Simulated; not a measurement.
# TbBe, r2SCAN: a self-consistent calculation at fixed positions

Program: an electronic-structure code (development build), plane waves with its own PAW datasets. The cell is a known structure type with other elements put in, then strained and with its atoms displaced. It was generated, and needn't be a real material.

## Input

Lengths are in Å, energies in eV and positions fractional. Keys for the starting density, mixing and convergence are left out.

```yaml
crystal:
  lattice:
    - [3.425891, -0.041429, 0.007474]
    - [-0.041429, 3.316916, -0.008096]
    - [0.007474, -0.008096, 3.39469]
  atoms:
    - { symbol: Tb, position: [0.024665, 0.953425, 0.015071] }
    - { symbol: Be, position: [0.533527, 0.413969, 0.518146] }
kpoints:
  mp_grid: { grid: [5, 5, 5], shift: [0.5, 0.0, 0.5] }
magnetization:
  spin_polarized: false
scf:
  occupations: { method: fermi_dirac }
  lower_state_search: standard
hamiltonian:
  pseudopotentials: { kind: paw }
  xc: r2scan
basis:
  ecutwfc: 500
```

## Result

- Free energy: -10044.4352 eV per cell, -5022.2176 eV per atom (its zero depends on the PAW datasets)
- Energy extrapolated to zero smearing: -10044.3886 eV per cell
- Valence electrons: 21
- k-points at the start of the run: 63
- Spin: not polarised

Electrons near each atom are the smooth valence density's integral over a sphere (radii in Å: Tb 1.40, Be 1.31). The spheres may overlap, only waves up to 11 Å⁻¹ are summed, and the values aren't ionic charges.

| Atom | Electrons |
|---|---|
| Tb 1 | 16.88 |
| Be 2 | 1.69 |

Long-wave Fourier components of the smooth valence density, as its integral over the cell times exp(-iG·r), in electrons:

| h k l | d, Å | Re | Im |
|---|---|---|---|
| 1 0 0 | 3.425 | 11.8 | -1.79 |
| 0 0 1 | 3.395 | 11.8 | -1.10 |
| 0 1 0 | 3.316 | 11.3 | 3.18 |
| 1 0 1 | 2.416 | 9.44 | -2.42 |
| 1 -1 0 | 2.412 | 8.74 | -4.28 |
| 1 0 -1 | 2.406 | 9.68 | -0.59 |
| 0 1 -1 | 2.378 | 8.85 | 3.68 |
| 0 1 1 | 2.366 | 9.34 | 1.92 |
| 1 1 0 | 2.354 | 9.38 | 1.34 |
| 1 -1 1 | 1.972 | 6.58 | -3.98 |
| 1 -1 -1 | 1.960 | 7.15 | -2.65 |
| 1 1 -1 | 1.935 | 7.29 | 1.73 |
| 1 1 1 | 1.934 | 7.48 | 0.33 |
| 2 0 0 | 1.712 | 5.69 | -1.82 |

This state isn't known to be the ground state.
